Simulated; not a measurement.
# Rh2O4, r2SCAN: a self-consistent calculation at fixed positions

Program: an electronic-structure code (development build), plane waves with its own PAW datasets. The cell is a known structure type with other elements put in, at an estimated volume. It was generated, and needn't be a real material.

## Input

Lengths are in Å, energies in eV and positions fractional. Keys for the starting density, mixing and convergence are left out.

```yaml
crystal:
  lattice:
    - [4.461813, 0.0, 0.0]
    - [0.0, 4.461813, 0.0]
    - [0.0, 0.0, 3.128251]
  atoms:
    - { symbol: Rh, position: [0.0, 0.0, 0.0] }
    - { symbol: Rh, position: [0.5, 0.5, 0.5] }
    - { symbol: O, position: [0.3077, 0.3077, 0.0] }
    - { symbol: O, position: [0.1923, 0.8077, 0.5] }
    - { symbol: O, position: [0.6923, 0.6923, 0.0] }
    - { symbol: O, position: [0.8077, 0.1923, 0.5] }
kpoints:
  mp_grid: { grid: [4, 4, 6], shift: [0.5, 0.5, 0.0] }
magnetization:
  spin_polarized: false
scf:
  occupations: { method: fermi_dirac, width: 0.0673 }
  lower_state_search: "off"
hamiltonian:
  pseudopotentials: { kind: paw }
  xc: r2scan
basis:
  ecutwfc: 500
```

## Result

- Free energy: -15100.1972 eV per cell, -2516.6995 eV per atom (its zero depends on the PAW datasets)
- Energy extrapolated to zero smearing: -15100.1625 eV per cell
- Valence electrons: 58
- k-points at the start of the run: 12
- Spin: not polarised

Electrons near each atom are the smooth valence density's integral over a sphere (radii in Å: Rh 1.40, O 0.95). The spheres may overlap, only waves up to 11 Å⁻¹ are summed, and the values aren't ionic charges.

| Atom | Electrons |
|---|---|
| Rh 1 | 16.94 |
| Rh 2 | 16.94 |
| O 3 | 5.74 |
| O 4 | 5.74 |
| O 5 | 5.74 |
| O 6 | 5.74 |

Long-wave Fourier components of the smooth valence density, as its integral over the cell times exp(-iG·r), in electrons:

| h k l | d, Å | Re | Im |
|---|---|---|---|
| 1 1 0 | 3.155 | 24.0 | 0.00 |
| 1 -1 0 | 3.155 | 24.0 | 0.00 |
| 0 1 1 | 2.561 | 12.6 | 0.00 |
| 0 1 -1 | 2.561 | 12.6 | 0.00 |
| 1 0 1 | 2.561 | 12.6 | 0.00 |
| 1 0 -1 | 2.561 | 12.6 | 0.00 |
| 0 2 0 | 2.231 | 5.32 | 0.00 |
| 2 0 0 | 2.231 | 5.32 | 0.00 |
| 1 1 1 | 2.221 | -11.9 | 0.00 |
| 1 1 -1 | 2.221 | -11.9 | 0.00 |
| 1 -1 1 | 2.221 | 11.9 | 0.00 |
| 1 -1 -1 | 2.221 | 11.9 | 0.00 |
| 1 2 0 | 1.995 | 7.47 | 0.00 |
| 1 -2 0 | 1.995 | -7.47 | 0.00 |

This state isn't known to be the ground state.
